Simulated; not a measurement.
# S4Mo4SbSn, PBE: a self-consistent calculation at fixed positions

Program: an electronic-structure code (development build), plane waves with its own PAW datasets. The cell is a crystal's, with a point defect. It was generated, and needn't be a real material.

## Input

Lengths are in Å, energies in eV and positions fractional. Keys for the starting density, mixing and convergence are left out.

```yaml
crystal:
  lattice:
    - [6.56829, 0.0883, -0.065633]
    - [0.043169, 3.153267, -0.04414]
    - [-2.604523, -0.158861, 9.301253]
  atoms:
    - { symbol: S, position: [0.275377, 0.25214, 0.989913] }
    - { symbol: S, position: [0.722076, 0.755164, 0.013572] }
    - { symbol: Mo, position: [0.673869, 0.247465, 0.478205] }
    - { symbol: Mo, position: [0.348256, 0.756608, 0.526675] }
    - { symbol: Sb, position: [0.986146, 0.268147, 0.336879] }
    - { symbol: Sn, position: [0.006935, 0.759163, 0.662745] }
    - { symbol: S, position: [0.528902, 0.24365, 0.68734] }
    - { symbol: S, position: [0.469536, 0.748434, 0.302002] }
    - { symbol: Mo, position: [0.888203, 0.245827, 0.884652] }
    - { symbol: Mo, position: [0.105192, 0.749304, 0.114768] }
kpoints:
  mp_grid: { grid: [3, 6, 2], shift: [0.0, 0.5, 0.5] }
magnetization:
  spin_polarized: false
scf:
  occupations: { method: fermi_dirac }
  lower_state_search: "off"
hamiltonian:
  pseudopotentials: { kind: paw }
  xc: pbe
basis:
  ecutwfc: 420
```

## Result

- Free energy: -35945.5299 eV per cell, -3594.5530 eV per atom (its zero depends on the PAW datasets)
- Energy extrapolated to zero smearing: -35945.4724 eV per cell
- Valence electrons: 109
- k-points at the start of the run: 18
- Spin: not polarised

Electrons near each atom are the smooth valence density's integral over a sphere (radii in Å: S 1.32, Mo 1.40, Sb 1.40, Sn 1.40). The spheres may overlap, only waves up to 11 Å⁻¹ are summed, and the values aren't ionic charges.

| Atom | Electrons |
|---|---|
| S 1 | 5.39 |
| S 2 | 5.40 |
| Mo 3 | 12.79 |
| Mo 4 | 12.86 |
| Sb 5 | 13.17 |
| Sn 6 | 12.36 |
| S 7 | 5.66 |
| S 8 | 5.48 |
| Mo 9 | 12.71 |
| Mo 10 | 12.75 |

Long-wave Fourier components of the smooth valence density, as its integral over the cell times exp(-iG·r), in electrons:

| h k l | d, Å | Re | Im |
|---|---|---|---|
| 0 0 1 | 9.272 | -13.2 | -0.63 |
| 1 0 0 | 6.306 | 19.8 | 1.80 |
| 1 0 -1 | 6.059 | 21.3 | 0.18 |
| 1 0 1 | 4.647 | 7.65 | -1.98 |
| 0 0 2 | 4.636 | 14.9 | -0.52 |
| 1 0 -2 | 4.360 | 3.67 | -0.82 |
| 1 0 2 | 3.320 | -26.0 | 1.87 |
| 2 0 -1 | 3.277 | 2.33 | -0.62 |
| 2 0 0 | 3.153 | 13.6 | 1.99 |
| 0 1 0 | 3.151 | 0.22 | -0.64 |
| 1 0 -3 | 3.143 | 13.0 | 0.81 |
| 0 0 3 | 3.091 | 4.38 | 0.96 |
| 2 0 -2 | 3.029 | -8.17 | 0.79 |
| 0 1 -1 | 3.009 | 1.59 | -1.02 |

This state isn't known to be the ground state.
